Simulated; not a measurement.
# W2O4, r2SCANh: a self-consistent calculation at fixed positions

Program: an electronic-structure code (development build), plane waves with its own PAW datasets. The cell matches entry 5910153 of the Crystallography Open Database, at 0.999 times its volume per atom.

## Input

Lengths are in Å, energies in eV and positions fractional. Keys for the starting density, mixing and convergence are left out.

```yaml
crystal:
  lattice:
    - [4.858294, 0.0, 0.0]
    - [0.0, 4.858294, 0.0]
    - [0.0, 0.0, 2.769028]
  atoms:
    - { symbol: W, position: [0.0, 0.0, 0.0] }
    - { symbol: W, position: [0.5, 0.5, 0.5] }
    - { symbol: O, position: [0.3, 0.3, 0.0] }
    - { symbol: O, position: [0.2, 0.8, 0.5] }
    - { symbol: O, position: [0.7, 0.7, 0.0] }
    - { symbol: O, position: [0.8, 0.2, 0.5] }
kpoints:
  mp_grid: { grid: [2, 2, 4], shift: [0, 0, 0] }
magnetization:
  spin_polarized: false
scf:
  occupations: { method: fermi_dirac, width: 0.0116 }
hamiltonian:
  pseudopotentials: { kind: paw }
  xc: r2scanh
basis:
  ecutwfc: 500
```

## Result

The hybrid ran on the mesh above. Its free energy and density were then corrected to a 4×4×6 mesh, by adding the change that an r2SCAN run showed between the two meshes.

- Free energy: -23065.1676 eV per cell, -3844.1946 eV per atom (its zero depends on the PAW datasets)
- Valence electrons: 52
- k-points at the start of the run: 9
- Spin: not polarised

Electrons near each atom are the smooth valence density's integral over a sphere (radii in Å: W 1.40, O 0.95). The spheres may overlap, only waves up to 11 Å⁻¹ are summed, and the values aren't ionic charges.

| Atom | Electrons |
|---|---|
| W 1 | 13.26 |
| W 2 | 13.26 |
| O 3 | 5.91 |
| O 4 | 5.91 |
| O 5 | 5.91 |
| O 6 | 5.91 |

Long-wave Fourier components of the smooth valence density, as its integral over the cell times exp(-iG·r), in electrons:

| h k l | d, Å | Re | Im |
|---|---|---|---|
| 1 1 0 | 3.435 | 18.3 | 0.00 |
| 1 -1 0 | 3.435 | 18.3 | 0.00 |
| 0 2 0 | 2.429 | -1.14 | 0.00 |
| 2 0 0 | 2.429 | -1.14 | 0.00 |
| 0 1 1 | 2.406 | 6.22 | 0.00 |
| 0 1 -1 | 2.406 | 6.22 | 0.00 |
| 1 0 1 | 2.406 | 6.22 | 0.00 |
| 1 0 -1 | 2.406 | 6.22 | 0.00 |
| 1 2 0 | 2.173 | 7.74 | 0.00 |
| 1 -2 0 | 2.173 | -7.74 | 0.00 |
| 2 1 0 | 2.173 | 7.74 | 0.00 |
| 2 -1 0 | 2.173 | -7.74 | 0.00 |
| 1 1 1 | 2.156 | -12.1 | 0.00 |
| 1 1 -1 | 2.156 | -12.1 | 0.00 |

A later search on this cell and these settings reached a state 2.0 meV per atom lower, so the state above isn't the ground state.
